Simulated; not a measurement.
# HfGe6Fe6, PBE: a self-consistent calculation at fixed positions

Program: an electronic-structure code (development build), plane waves with its own PAW datasets. The cell is strained, with displaced atoms. It was generated, and needn't be a real material.

## Input

Lengths are in Å, energies in eV and positions fractional. Keys for the starting density, mixing and convergence are left out.

```yaml
crystal:
  lattice:
    - [5.023128, 0.098346, -0.042494]
    - [-2.426394, 4.45384, 0.059721]
    - [-0.067779, 0.070859, 7.945364]
  atoms:
    - { symbol: Hf, position: [0.958428, 0.004457, 0.991825] }
    - { symbol: Ge, position: [0.309551, 0.668063, 0.517492] }
    - { symbol: Ge, position: [0.688181, 0.353226, 0.497396] }
    - { symbol: Ge, position: [0.328015, 0.676261, 0.984984] }
    - { symbol: Ge, position: [0.698856, 0.372611, 0.003191] }
    - { symbol: Ge, position: [0.974149, 0.999896, 0.3477] }
    - { symbol: Ge, position: [0.025103, 0.013234, 0.662842] }
    - { symbol: Fe, position: [0.515764, 0.008635, 0.233469] }
    - { symbol: Fe, position: [0.525493, 0.526404, 0.24142] }
    - { symbol: Fe, position: [0.00631, 0.491335, 0.246173] }
    - { symbol: Fe, position: [0.973931, 0.48812, 0.728577] }
    - { symbol: Fe, position: [0.48262, 0.52458, 0.752859] }
    - { symbol: Fe, position: [0.518897, 0.991229, 0.750946] }
kpoints:
  mp_grid: { grid: [4, 4, 3], shift: [0.5, 0.5, 0.0] }
magnetization:
  spin_polarized: false
scf:
  occupations: { method: fermi_dirac }
  lower_state_search: "off"
hamiltonian:
  pseudopotentials: { kind: paw }
  xc: pbe
basis:
  ecutwfc: 420
```

## Result

- Free energy: -68374.9016 eV per cell, -5259.6078 eV per atom (its zero depends on the PAW datasets)
- Energy extrapolated to zero smearing: -68374.5861 eV per cell
- Valence electrons: 206
- k-points at the start of the run: 24
- Spin: not polarised

Electrons near each atom are the smooth valence density's integral over a sphere (radii in Å: Hf 1.40, Ge 1.40, Fe 1.40). The spheres may overlap, only waves up to 11 Å⁻¹ are summed, and the values aren't ionic charges.

| Atom | Electrons |
|---|---|
| Hf 1 | 23.97 |
| Ge 2 | 13.33 |
| Ge 3 | 13.26 |
| Ge 4 | 13.47 |
| Ge 5 | 13.43 |
| Ge 6 | 13.10 |
| Ge 7 | 13.19 |
| Fe 8 | 15.97 |
| Fe 9 | 16.03 |
| Fe 10 | 16.08 |
| Fe 11 | 16.36 |
| Fe 12 | 16.23 |
| Fe 13 | 16.19 |

Long-wave Fourier components of the smooth valence density, as its integral over the cell times exp(-iG·r), in electrons:

| h k l | d, Å | Re | Im |
|---|---|---|---|
| 0 0 1 | 7.944 | 11.0 | 3.89 |
| 0 1 0 | 4.500 | -8.54 | 3.96 |
| 1 0 0 | 4.458 | -1.40 | 11.6 |
| 1 -1 0 | 4.314 | -9.27 | 11.8 |
| 0 0 2 | 3.972 | -22.6 | -5.40 |
| 0 1 1 | 3.946 | 6.93 | 2.02 |
| 1 0 -1 | 3.899 | -2.53 | 5.62 |
| 0 1 -1 | 3.885 | 11.9 | 0.52 |
| 1 0 1 | 3.877 | 8.84 | 5.96 |
| 1 -1 -1 | 3.829 | 12.1 | 5.49 |
| 1 -1 1 | 3.754 | 6.16 | 5.61 |
| 0 1 2 | 3.005 | 9.84 | 4.58 |
| 1 0 -2 | 2.975 | 19.8 | -0.37 |
| 1 -1 -2 | 2.957 | 13.2 | -10.2 |

This state isn't known to be the ground state.
